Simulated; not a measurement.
# Sb8Se8I7Cl, a composed functional: a self-consistent calculation at fixed positions

Program: an electronic-structure code (development build), plane waves with its own PAW datasets. The cell is a crystal's, with a point defect. It was generated, and needn't be a real material.

## Input

Lengths are in Å, energies in eV and positions fractional. Keys for the starting density, mixing and convergence are left out.

```yaml
crystal:
  lattice:
    - [8.636177, 4.434446, -0.240588]
    - [0.110682, 8.63562, 0.063388]
    - [-0.325937, 0.07996, 10.389281]
  atoms:
    - { symbol: Sb, position: [0.115314, 0.066736, 0.121985] }
    - { symbol: Sb, position: [0.113687, 0.567602, 0.129365] }
    - { symbol: Sb, position: [0.37889, 0.170673, 0.646557] }
    - { symbol: Sb, position: [0.373773, 0.658269, 0.626056] }
    - { symbol: Sb, position: [0.612158, 0.313007, 0.381429] }
    - { symbol: Sb, position: [0.638435, 0.795045, 0.371694] }
    - { symbol: Sb, position: [0.874407, 0.426435, 0.879183] }
    - { symbol: Sb, position: [0.887408, 0.934919, 0.855482] }
    - { symbol: Se, position: [0.832272, 0.198953, 0.041004] }
    - { symbol: Se, position: [0.828446, 0.70363, 0.056496] }
    - { symbol: Se, position: [0.682249, 0.041031, 0.558311] }
    - { symbol: Se, position: [0.653464, 0.558709, 0.539446] }
    - { symbol: Se, position: [0.34729, 0.466024, 0.439017] }
    - { symbol: Se, position: [0.322745, 0.942714, 0.422206] }
    - { symbol: Se, position: [0.191949, 0.270765, 0.961911] }
    - { symbol: Se, position: [0.188029, 0.790572, 0.955984] }
    - { symbol: I, position: [0.523038, 0.350751, 0.821958] }
    - { symbol: Cl, position: [0.502617, 0.861301, 0.829092] }
    - { symbol: I, position: [0.973261, 0.399888, 0.324143] }
    - { symbol: I, position: [0.009558, 0.886323, 0.337335] }
    - { symbol: I, position: [0.028814, 0.106669, 0.688206] }
    - { symbol: I, position: [0.002354, 0.643959, 0.676127] }
    - { symbol: I, position: [0.465324, 0.136353, 0.183067] }
    - { symbol: I, position: [0.486524, 0.609385, 0.1718] }
kpoints:
  mp_grid: { grid: [2, 3, 2], shift: [0.5, 0.0, 0.0] }
magnetization:
  spin_polarized: false
scf:
  occupations: { method: methfessel_paxton, width: 0.0359 }
  lower_state_search: "off"
hamiltonian:
  pseudopotentials: { kind: paw }
  xc: { exchange: b88, correlation: lda }
basis:
  ecutwfc: 420
```

## Result

- Free energy: -150930.0482 eV per cell, -6288.7520 eV per atom (its zero depends on the PAW datasets)
- Energy extrapolated to zero smearing: -150930.0482 eV per cell
- Valence electrons: 374
- k-points at the start of the run: 6
- Spin: not polarised

Electrons near each atom are the smooth valence density's integral over a sphere (radii in Å: Sb 1.40, Se 1.40, I 1.40, Cl 1.28). The spheres may overlap, only waves up to 11 Å⁻¹ are summed, and the values aren't ionic charges.

| Atom | Electrons |
|---|---|
| Sb 1 | 12.96 |
| Sb 2 | 12.91 |
| Sb 3 | 12.74 |
| Sb 4 | 12.91 |
| Sb 5 | 13.04 |
| Sb 6 | 12.88 |
| Sb 7 | 12.84 |
| Sb 8 | 12.87 |
| Se 9 | 15.06 |
| Se 10 | 14.97 |
| Se 11 | 14.92 |
| Se 12 | 15.07 |
| Se 13 | 15.14 |
| Se 14 | 14.84 |
| Se 15 | 14.92 |
| Se 16 | 14.94 |
| I 17 | 15.12 |
| Cl 18 | 6.14 |
| I 19 | 15.11 |
| I 20 | 15.11 |
| I 21 | 15.11 |
| I 22 | 15.12 |
| I 23 | 15.13 |
| I 24 | 15.12 |

Long-wave Fourier components of the smooth valence density, as its integral over the cell times exp(-iG·r), in electrons:

| h k l | d, Å | Re | Im |
|---|---|---|---|
| 0 0 1 | 10.373 | -2.50 | -10.3 |
| 1 0 0 | 8.566 | 6.82 | -4.45 |
| 1 1 0 | 7.795 | 16.7 | 4.73 |
| 0 1 0 | 7.626 | -4.96 | -3.00 |
| 1 0 -1 | 6.820 | 57.9 | -13.5 |
| 1 0 1 | 6.409 | 48.8 | 3.29 |
| 1 1 -1 | 6.274 | 8.03 | -11.4 |
| 0 1 1 | 6.273 | 8.61 | -7.34 |
| 1 1 1 | 6.189 | -14.3 | 5.38 |
| 0 1 -1 | 6.023 | -6.85 | -15.9 |
| 0 0 2 | 5.186 | 19.3 | -0.50 |
| 2 1 0 | 4.823 | -9.30 | -12.7 |
| 1 -1 0 | 4.704 | 14.8 | -17.8 |
| 1 0 -2 | 4.566 | 8.48 | 2.52 |

This state isn't known to be the ground state.
